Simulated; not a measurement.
# Cr2F7Sr2, r2SCAN: a self-consistent calculation at fixed positions

Program: an electronic-structure code (development build), plane waves with its own PAW datasets. The cell is a crystal's, with a point defect. It was generated, and needn't be a real material.

## Input

Lengths are in Å, energies in eV and positions fractional. Keys for the starting density, mixing and convergence are left out.

```yaml
crystal:
  lattice:
    - [0.079696, 5.75897, 0.051771]
    - [5.692448, 0.079696, -0.035682]
    - [2.920415, 2.869505, -5.511999]
  atoms:
    - { symbol: Cr, position: [0.503472, 0.006568, 0.009528] }
    - { symbol: Cr, position: [0.964629, 0.519273, 0.013503] }
    - { symbol: F, position: [0.781209, 0.333726, 0.734163] }
    - { symbol: F, position: [0.310523, 0.47047, 0.740977] }
    - { symbol: F, position: [0.44122, 0.945539, 0.773796] }
    - { symbol: F, position: [0.937754, 0.793732, 0.771606] }
    - { symbol: F, position: [0.694994, 0.543122, 0.269039] }
    - { symbol: F, position: [0.078038, 0.187212, 0.249174] }
    - { symbol: F, position: [0.567146, 0.040145, 0.245922] }
    - { symbol: Sr, position: [0.219134, 0.247909, 0.510933] }
    - { symbol: Sr, position: [0.736043, 0.75238, 0.500346] }
kpoints:
  mp_grid: { grid: [4, 4, 3], shift: [0.5, 0.5, 0.5] }
magnetization:
  spin_polarized: false
scf:
  occupations: { method: gaussian, width: 0.0144 }
  lower_state_search: "off"
hamiltonian:
  pseudopotentials: { kind: paw }
  xc: r2scan
basis:
  ecutwfc: 500
```

## Result

- Free energy: -19550.8875 eV per cell, -1777.3534 eV per atom (its zero depends on the PAW datasets)
- Energy extrapolated to zero smearing: -19550.8872 eV per cell
- Valence electrons: 97
- k-points at the start of the run: 24
- Spin: not polarised

Electrons near each atom are the smooth valence density's integral over a sphere (radii in Å: Cr 1.40, F 0.96, Sr 1.40). The spheres may overlap, only waves up to 11 Å⁻¹ are summed, and the values aren't ionic charges.

| Atom | Electrons |
|---|---|
| Cr 1 | 13.28 |
| Cr 2 | 13.71 |
| F 3 | 6.76 |
| F 4 | 6.72 |
| F 5 | 6.74 |
| F 6 | 6.80 |
| F 7 | 6.77 |
| F 8 | 6.73 |
| F 9 | 6.78 |
| Sr 10 | 7.98 |
| Sr 11 | 8.08 |

Long-wave Fourier components of the smooth valence density, as its integral over the cell times exp(-iG·r), in electrons:

| h k l | d, Å | Re | Im |
|---|---|---|---|
| 0 0 1 | 5.519 | 9.50 | 5.25 |
| 1 0 0 | 5.143 | -3.18 | 9.09 |
| 0 1 1 | 5.085 | -4.16 | -1.73 |
| 1 0 1 | 5.066 | 4.92 | 2.56 |
| 0 1 0 | 5.032 | 0.99 | -3.28 |
| 1 1 1 | 4.105 | -23.4 | 9.05 |
| 1 -1 0 | 3.991 | -11.5 | -3.92 |
| 1 1 0 | 3.300 | -33.9 | -5.92 |
| 1 1 2 | 3.288 | -24.6 | 3.57 |
| 1 -1 -1 | 3.268 | -30.9 | -0.19 |
| 1 -1 1 | 3.201 | -28.0 | -9.80 |
| 1 0 -1 | 3.126 | -5.61 | 0.51 |
| 0 1 2 | 3.108 | -4.30 | 6.83 |
| 1 0 2 | 3.075 | 2.28 | -3.56 |

This state isn't known to be the ground state.
